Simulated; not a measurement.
# O6H6Gd2, a composed functional: a self-consistent calculation at fixed positions

Program: an electronic-structure code (development build), plane waves with its own PAW datasets. The cell is strained, with displaced atoms. It was generated, and needn't be a real material.

## Input

Lengths are in Å, energies in eV and positions fractional. Keys for the starting density, mixing and convergence are left out.

```yaml
crystal:
  lattice:
    - [3.152582, 5.404527, -0.025688]
    - [-3.286953, 5.482106, 0.007582]
    - [-0.019087, -0.005997, 3.606451]
  atoms:
    - { symbol: O, position: [0.380413, 0.921198, 0.270141] }
    - { symbol: O, position: [0.079614, 0.314645, 0.761447] }
    - { symbol: O, position: [0.685741, 0.394599, 0.273634] }
    - { symbol: O, position: [0.603733, 0.085333, 0.755872] }
    - { symbol: O, position: [0.924123, 0.699185, 0.267799] }
    - { symbol: O, position: [0.31245, 0.612149, 0.761141] }
    - { symbol: H, position: [0.263824, 0.873102, 0.255023] }
    - { symbol: H, position: [0.116146, 0.144234, 0.747695] }
    - { symbol: H, position: [0.871653, 0.263179, 0.267889] }
    - { symbol: H, position: [0.724847, 0.137027, 0.73848] }
    - { symbol: H, position: [0.865086, 0.885582, 0.243298] }
    - { symbol: H, position: [0.110944, 0.751584, 0.750241] }
    - { symbol: Gd, position: [0.321116, 0.332217, 0.225864] }
    - { symbol: Gd, position: [0.660557, 0.673795, 0.745653] }
kpoints:
  mp_grid: { grid: [4, 3, 5], shift: [0.0, 0.0, 0.0] }
magnetization:
  spin_polarized: false
scf:
  occupations: { method: fermi_dirac, width: 0.0767 }
  lower_state_search: "off"
hamiltonian:
  pseudopotentials: { kind: paw }
  xc:
    exchange: { pbe: { weight: 1.0, kappa: 0.488, mu: 0.2072 } }
    correlation: pbe
basis:
  ecutwfc: 420
```

## Result

- Free energy: -22090.0829 eV per cell, -1577.8631 eV per atom (its zero depends on the PAW datasets)
- Energy extrapolated to zero smearing: -22089.4901 eV per cell
- Valence electrons: 78
- k-points at the start of the run: 31
- Spin: not polarised

Electrons near each atom are the smooth valence density's integral over a sphere (radii in Å: O 0.95, H 0.66, Gd 1.40). The spheres may overlap, only waves up to 11 Å⁻¹ are summed, and the values aren't ionic charges.

| Atom | Electrons |
|---|---|
| O 1 | 5.88 |
| O 2 | 5.81 |
| O 3 | 5.74 |
| O 4 | 5.83 |
| O 5 | 5.73 |
| O 6 | 5.68 |
| H 7 | 1.19 |
| H 8 | 0.97 |
| H 9 | 0.86 |
| H 10 | 1.07 |
| H 11 | 0.83 |
| H 12 | 0.71 |
| Gd 13 | 15.76 |
| Gd 14 | 15.74 |

Long-wave Fourier components of the smooth valence density, as its integral over the cell times exp(-iG·r), in electrons:

| h k l | d, Å | Re | Im |
|---|---|---|---|
| 0 1 0 | 5.601 | -15.1 | 0.31 |
| 1 0 0 | 5.483 | -15.3 | -1.27 |
| 1 1 0 | 5.442 | -16.4 | -0.39 |
| 0 0 1 | 3.606 | 0.34 | 0.22 |
| 1 -1 0 | 3.219 | 10.7 | 1.01 |
| 1 2 0 | 3.194 | 10.4 | 1.23 |
| 2 1 0 | 3.128 | 9.53 | 2.44 |
| 0 1 1 | 3.042 | -11.5 | -2.19 |
| 1 0 -1 | 3.028 | 11.0 | -1.15 |
| 0 1 -1 | 3.022 | 9.97 | -1.96 |
| 1 1 -1 | 3.011 | -11.2 | 2.16 |
| 1 1 1 | 3.001 | 9.34 | 2.26 |
| 1 0 1 | 2.998 | -11.4 | -3.86 |
| 0 2 0 | 2.801 | -12.3 | 0.86 |

This state isn't known to be the ground state.
